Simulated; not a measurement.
# O6Cr2, PBEsol with spin-orbit coupling: a self-consistent calculation at fixed positions

Program: an electronic-structure code (development build), plane waves with its own PAW datasets. The cell is strained, with displaced atoms. It was generated, and needn't be a real material.

## Input

Lengths are in Å, energies in eV and positions fractional. Keys for the starting density, mixing and convergence are left out.

```yaml
crystal:
  lattice:
    - [2.36365608, 4.19678456, 0.02479077]
    - [2.26904239, -4.14383318, -0.09853087]
    - [0.08842961, -0.08276688, -5.53722298]
  atoms:
    - { symbol: O, position: [0.1386724, 0.45338536, 0.75532215] }
    - { symbol: O, position: [0.44768137, 0.12895891, 0.24735537] }
    - { symbol: Cr, position: [0.90625988, 0.11079959, 0.74931579], spin: 3, spin_axis: [0.01597, -0.01494, -0.99976] }
    - { symbol: Cr, position: [0.10184544, 0.89698274, 0.2514551], spin: 3, spin_axis: [0.01597, -0.01494, -0.99976] }
    - { symbol: O, position: [0.87759321, 0.87718998, 0.99533138] }
    - { symbol: O, position: [0.88747719, 0.88069055, 0.49180357] }
    - { symbol: O, position: [0.65377539, 0.2031869, 0.75133607] }
    - { symbol: O, position: [0.20638237, 0.64747914, 0.24683511] }
kpoints:
  mp_grid: { grid: [5, 5, 3], shift: [0.5, 0.0, 0.0] }
magnetization:
  noncollinear: true
  spin_orbit: true
scf:
  occupations: { method: methfessel_paxton, width: 0.0168 }
hamiltonian:
  pseudopotentials: { kind: paw_fr }
  xc: pbesol
basis:
  ecutwfc: 420
```

## Result

- Free energy: -10056.3333 eV per cell, -1257.0417 eV per atom (its zero depends on the PAW datasets)
- Energy extrapolated to zero smearing: -10056.3333 eV per cell
- Valence electrons: 64
- k-points at the start of the run: 75
- Spin: spinor wavefunctions, with every site's spin moment under 0.01 μB

Electrons near each atom are the smooth valence density's integral over a sphere (radii in Å: O 0.95, Cr 1.40). The spheres may overlap, only waves up to 11 Å⁻¹ are summed, and the values aren't ionic charges.

| Atom | Electrons |
|---|---|
| O 1 | 6.07 |
| O 2 | 5.99 |
| Cr 3 | 18.17 |
| Cr 4 | 18.10 |
| O 5 | 5.80 |
| O 6 | 5.78 |
| O 7 | 5.83 |
| O 8 | 5.81 |

Long-wave Fourier components of the smooth valence density, as its integral over the cell times exp(-iG·r), in electrons:

| h k l | d, Å | Re | Im |
|---|---|---|---|
| 0 0 1 | 5.533 | 0.28 | -0.15 |
| 1 -1 0 | 4.168 | 2.56 | 0.10 |
| 1 0 0 | 4.088 | 22.1 | 0.24 |
| 0 1 0 | 4.008 | 21.1 | 0.72 |
| 1 -1 -1 | 3.379 | 24.0 | 0.42 |
| 0 1 1 | 3.314 | 18.1 | -3.88 |
| 1 0 1 | 3.310 | -17.7 | 3.73 |
| 1 -1 1 | 3.282 | -24.2 | 0.28 |
| 1 0 -1 | 3.267 | 17.1 | -3.60 |
| 0 1 -1 | 3.182 | -18.2 | 3.77 |
| 0 0 2 | 2.767 | -25.7 | 0.85 |
| 2 -1 0 | 2.408 | 5.69 | 13.3 |
| 1 -2 0 | 2.358 | 4.10 | -13.9 |
| 1 -1 -2 | 2.338 | 12.8 | -1.10 |

This state isn't known to be the ground state.
